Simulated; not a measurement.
# Ag4I4, r2SCAN: a self-consistent calculation at fixed positions

Program: an electronic-structure code (development build), plane waves with its own PAW datasets. The cell is a crystal's, with a point defect. It was generated, and needn't be a real material.

## Input

Lengths are in Å, energies in eV and positions fractional. Keys for the starting density, mixing and convergence are left out.

```yaml
crystal:
  lattice:
    - [6.705846, 3.952256, -0.190855]
    - [-2.261363, 3.99743, -0.005089]
    - [-0.151788, -0.097238, 7.617201]
  atoms:
    - { symbol: Ag, position: [0.173247, 0.521778, 0.000117] }
    - { symbol: I, position: [0.656491, 0.015847, 0.989739] }
    - { symbol: I, position: [0.34969, 0.994931, 0.485289] }
    - { symbol: I, position: [0.835304, 0.497339, 0.497566] }
    - { symbol: Ag, position: [0.158439, 0.517452, 0.642065] }
    - { symbol: I, position: [0.653427, 0.007995, 0.632285] }
    - { symbol: Ag, position: [0.311233, 0.004637, 0.146682] }
    - { symbol: Ag, position: [0.821241, 0.460679, 0.130875] }
kpoints:
  mp_grid: { grid: [3, 4, 3], shift: [0.0, 0.5, 0.5] }
magnetization:
  spin_polarized: false
scf:
  occupations: { method: fermi_dirac }
  lower_state_search: "off"
hamiltonian:
  pseudopotentials: { kind: paw }
  xc: r2scan
basis:
  ecutwfc: 500
```

## Result

- Free energy: -60521.5331 eV per cell, -7565.1916 eV per atom (its zero depends on the PAW datasets)
- Energy extrapolated to zero smearing: -60521.4570 eV per cell
- Valence electrons: 144
- k-points at the start of the run: 18
- Spin: not polarised

Electrons near each atom are the smooth valence density's integral over a sphere (radii in Å: Ag 1.40, I 1.40). The spheres may overlap, only waves up to 11 Å⁻¹ are summed, and the values aren't ionic charges.

| Atom | Electrons |
|---|---|
| Ag 1 | 18.00 |
| I 2 | 15.16 |
| I 3 | 15.19 |
| I 4 | 15.19 |
| Ag 5 | 17.95 |
| I 6 | 15.27 |
| Ag 7 | 18.02 |
| Ag 8 | 17.97 |

Long-wave Fourier components of the smooth valence density, as its integral over the cell times exp(-iG·r), in electrons:

| h k l | d, Å | Re | Im |
|---|---|---|---|
| 1 0 0 | 7.776 | 0.40 | -4.63 |
| 0 0 1 | 7.611 | 3.56 | -2.58 |
| 1 0 -1 | 5.575 | 2.43 | -2.87 |
| 1 0 1 | 5.313 | 1.07 | -1.16 |
| 0 1 0 | 4.592 | -4.47 | -2.22 |
| 1 1 0 | 3.985 | -45.9 | -0.45 |
| 0 1 -1 | 3.934 | 1.48 | 1.21 |
| 0 1 1 | 3.929 | -5.90 | -6.62 |
| 1 -1 0 | 3.924 | -61.6 | -2.67 |
| 2 0 0 | 3.888 | -52.6 | -4.26 |
| 0 0 2 | 3.805 | 41.1 | -50.5 |
| 1 1 -1 | 3.569 | 43.7 | 13.8 |
| 2 0 -1 | 3.532 | -44.7 | -21.6 |
| 1 -1 -1 | 3.521 | 33.7 | 12.1 |

This state isn't known to be the ground state.
